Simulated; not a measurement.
# AlOH, r2SCAN: a self-consistent calculation at fixed positions

Program: an electronic-structure code (development build), plane waves with its own PAW datasets. The system is an isolated atom, molecule or cluster in a periodic box.

## Input

Lengths are in Å, energies in eV and positions fractional. Keys for the starting density, mixing and convergence are left out.

```yaml
crystal:
  lattice:
    - [13.012635, 0.0, 0.0]
    - [0.0, 10.991658, 0.0]
    - [0.0, 0.0, 11.713882]
  atoms:
    - { symbol: Al, position: [0.501252904, 0.501528569, 0.500883191] }
    - { symbol: O, position: [0.395247208, 0.467919212, 0.439069447] }
    - { symbol: H, position: [0.604752792, 0.532080788, 0.560930553] }
kpoints:
  mp_grid: { grid: [1, 1, 1], shift: [0.0, 0.0, 0.0] }
magnetization:
  spin_polarized: false
scf:
  occupations: { method: fermi_dirac, width: 0.0532 }
  lower_state_search: "off"
hamiltonian:
  pseudopotentials: { kind: paw }
  xc: r2scan
basis:
  ecutwfc: 500
```

## Result

- Free energy: -1122.2002 eV per cell, -374.0667 eV per atom (its zero depends on the PAW datasets)
- Energy extrapolated to zero smearing: -1122.2002 eV per cell
- Valence electrons: 10
- k-points at the start of the run: 1
- Spin: not polarised

Electrons near each atom are the smooth valence density's integral over a sphere (radii in Å: Al 1.40, O 0.95, H 0.66). The spheres may overlap, only waves up to 11 Å⁻¹ are summed, and the values aren't ionic charges.

| Atom | Electrons |
|---|---|
| Al 1 | 3.05 |
| O 2 | 5.62 |
| H 3 | 0.67 |

Long-wave Fourier components of the smooth valence density, as its integral over the cell times exp(-iG·r), in electrons:

| h k l | d, Å | Re | Im |
|---|---|---|---|
| 1 0 0 | 13.013 | -8.05 | -3.34 |
| 0 0 1 | 11.714 | -9.03 | -2.03 |
| 0 1 0 | 10.992 | -9.38 | -1.07 |
| 1 0 1 | 8.706 | 5.55 | 4.59 |
| 1 0 -1 | 8.706 | 8.99 | 1.44 |
| 1 1 0 | 8.397 | 6.63 | 4.00 |
| 1 -1 0 | 8.397 | 8.46 | 2.34 |
| 0 1 1 | 8.015 | 7.92 | 2.89 |
| 0 1 -1 | 8.015 | 9.03 | -0.96 |
| 1 1 1 | 6.825 | -3.92 | -4.88 |
| 1 1 -1 | 6.825 | -8.06 | -2.35 |
| 1 -1 1 | 6.825 | -6.45 | -3.83 |
| 1 -1 -1 | 6.825 | -8.84 | -0.39 |
| 2 0 0 | 6.506 | 3.35 | 4.96 |

This state isn't known to be the ground state.
